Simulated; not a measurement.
# O8Zn4Sn2, r2SCAN: a self-consistent calculation at fixed positions

Program: an electronic-structure code (development build), plane waves with its own PAW datasets. The cell is a known structure type with other elements put in, at an estimated volume. It was generated, and needn't be a real material.

## Input

Lengths are in Å, energies in eV and positions fractional. Keys for the starting density, mixing and convergence are left out.

```yaml
crystal:
  lattice:
    - [5.22707, 0.0, 0.0]
    - [0.0, 9.319377, 0.0]
    - [0.0, 0.0, 3.009382]
  atoms:
    - { symbol: O, position: [0.37, 0.31, 0.0] }
    - { symbol: O, position: [0.63, 0.69, 0.0] }
    - { symbol: O, position: [0.87, 0.19, 0.0] }
    - { symbol: O, position: [0.13, 0.81, 0.0] }
    - { symbol: Zn, position: [0.058, 0.32, 0.5] }
    - { symbol: Zn, position: [0.942, 0.68, 0.5] }
    - { symbol: Zn, position: [0.558, 0.18, 0.5] }
    - { symbol: Zn, position: [0.442, 0.82, 0.5] }
    - { symbol: Sn, position: [0.0, 0.0, 0.0] }
    - { symbol: Sn, position: [0.5, 0.5, 0.0] }
    - { symbol: O, position: [0.21, 0.05, 0.5] }
    - { symbol: O, position: [0.79, 0.95, 0.5] }
    - { symbol: O, position: [0.71, 0.45, 0.5] }
    - { symbol: O, position: [0.29, 0.55, 0.5] }
kpoints:
  mp_grid: { grid: [4, 2, 6], shift: [0.0, 0.0, 0.5] }
magnetization:
  spin_polarized: false
scf:
  occupations: { method: fermi_dirac }
  lower_state_search: "off"
hamiltonian:
  pseudopotentials: { kind: paw }
  xc: r2scan
basis:
  ecutwfc: 500
```

## Result

- Free energy: -29926.5719 eV per cell, -2137.6123 eV per atom (its zero depends on the PAW datasets)
- Energy extrapolated to zero smearing: -29926.5719 eV per cell
- Valence electrons: 124
- k-points at the start of the run: 18
- Spin: not polarised

Electrons near each atom are the smooth valence density's integral over a sphere (radii in Å: O 0.95, Zn 1.40, Sn 1.40). The spheres may overlap, only waves up to 11 Å⁻¹ are summed, and the values aren't ionic charges.

| Atom | Electrons |
|---|---|
| O 1 | 5.82 |
| O 2 | 5.82 |
| O 3 | 5.82 |
| O 4 | 5.82 |
| Zn 5 | 11.14 |
| Zn 6 | 11.14 |
| Zn 7 | 11.14 |
| Zn 8 | 11.14 |
| Sn 9 | 13.95 |
| Sn 10 | 13.95 |
| O 11 | 5.91 |
| O 12 | 5.91 |
| O 13 | 5.91 |
| O 14 | 5.91 |

Long-wave Fourier components of the smooth valence density, as the integral over the cell of the density times exp(-iG·r), in electrons:

| h k l | d, Å | Re | Im |
|---|---|---|---|
| 0 2 0 | 4.660 | -2.57 | 0.00 |
| 1 1 0 | 4.559 | 15.8 | 0.00 |
| 1 -1 0 | 4.559 | 15.8 | 0.00 |
| 1 2 0 | 3.478 | 8.46 | 0.00 |
| 1 -2 0 | 3.478 | -8.46 | 0.00 |
| 0 0 1 | 3.009 | -17.6 | 0.00 |
| 1 3 0 | 2.671 | 35.3 | 0.00 |
| 1 -3 0 | 2.671 | 35.3 | 0.00 |
| 2 0 0 | 2.614 | 22.0 | 0.00 |
| 0 2 1 | 2.528 | 8.64 | 0.00 |
| 0 2 -1 | 2.528 | 8.64 | 0.00 |
| 2 1 0 | 2.517 | -5.95 | 0.00 |
| 2 -1 0 | 2.517 | 5.95 | 0.00 |
| 1 1 1 | 2.511 | 26.2 | 0.00 |

This state isn't known to be the ground state.
